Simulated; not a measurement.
# Sb4As2S4, revPBE with spin-orbit coupling: a self-consistent calculation at fixed positions

Program: an electronic-structure code (development build), plane waves with its own PAW datasets. The cell matches entry 9001702 of the Crystallography Open Database, at 1.038 times its volume per atom.

## Input

Lengths are in Å, energies in eV and positions fractional. Keys for the starting density, mixing and convergence are left out.

```yaml
crystal:
  lattice:
    - [0.0, 4.009129, 0.0]
    - [5.443058, -2.004564, 0.0]
    - [-0.047757, 2.004564, -11.439678]
  atoms:
    - { symbol: Sb, position: [0.9548, 0.7341, 0.8245] }
    - { symbol: Sb, position: [0.0452, 0.2659, 0.1755] }
    - { symbol: Sb, position: [0.8119, 0.2259, 0.6021] }
    - { symbol: Sb, position: [0.1881, 0.7741, 0.3979] }
    - { symbol: As, position: [0.3942, 0.7728, 0.9844] }
    - { symbol: As, position: [0.6058, 0.2272, 0.0156] }
    - { symbol: S, position: [0.2114, 0.1852, 0.7624] }
    - { symbol: S, position: [0.7886, 0.8148, 0.2376] }
    - { symbol: S, position: [0.5937, 0.779, 0.5916] }
    - { symbol: S, position: [0.4063, 0.221, 0.4084] }
kpoints:
  mp_grid: { grid: [5, 4, 2], shift: [0.0, 0.0, 0.5] }
magnetization:
  noncollinear: true
  spin_orbit: true
scf:
  occupations: { method: methfessel_paxton, width: 0.0413 }
hamiltonian:
  pseudopotentials: { kind: paw_fr }
  xc: revpbe
basis:
  ecutwfc: 420
```

## Result

- Free energy: -39312.7270 eV per cell, -3931.2727 eV per atom (its zero depends on the PAW datasets)
- Energy extrapolated to zero smearing: -39312.7270 eV per cell
- Valence electrons: 114
- k-points at the start of the run: 20
- Spin: spinor wavefunctions, with every site's spin moment under 0.01 μB

Electrons near each atom are the smooth valence density's integral over a sphere (radii in Å: Sb 1.40, As 1.40, S 1.32). The spheres may overlap, only waves up to 11 Å⁻¹ are summed, and the values aren't ionic charges.

| Atom | Electrons |
|---|---|
| Sb 1 | 12.98 |
| Sb 2 | 12.98 |
| Sb 3 | 12.90 |
| Sb 4 | 12.90 |
| As 5 | 13.95 |
| As 6 | 13.95 |
| S 7 | 5.24 |
| S 8 | 5.24 |
| S 9 | 5.27 |
| S 10 | 5.27 |

Long-wave Fourier components of the smooth valence density, as its integral over the cell times exp(-iG·r), in electrons:

| h k l | d, Å | Re | Im |
|---|---|---|---|
| 0 0 1 | 11.440 | 10.2 | 0.00 |
| 0 0 2 | 5.720 | 12.5 | 0.00 |
| 0 1 0 | 5.443 | 10.3 | 0.00 |
| 0 1 -1 | 4.923 | 4.82 | 0.00 |
| 0 1 1 | 4.907 | -7.69 | 0.00 |
| 0 1 -2 | 3.951 | 36.9 | 0.00 |
| 0 1 2 | 3.935 | -30.6 | 0.00 |
| 0 0 3 | 3.813 | 7.97 | 0.00 |
| 1 0 0 | 3.713 | 5.58 | 0.00 |
| 1 -1 1 | 3.713 | 5.57 | 0.00 |
| 1 0 1 | 3.711 | -20.5 | 0.00 |
| 1 -1 0 | 3.711 | -20.5 | 0.00 |
| 1 0 -1 | 3.376 | 0.07 | 0.00 |
| 1 -1 2 | 3.376 | 0.07 | 0.00 |

This state isn't known to be the ground state.
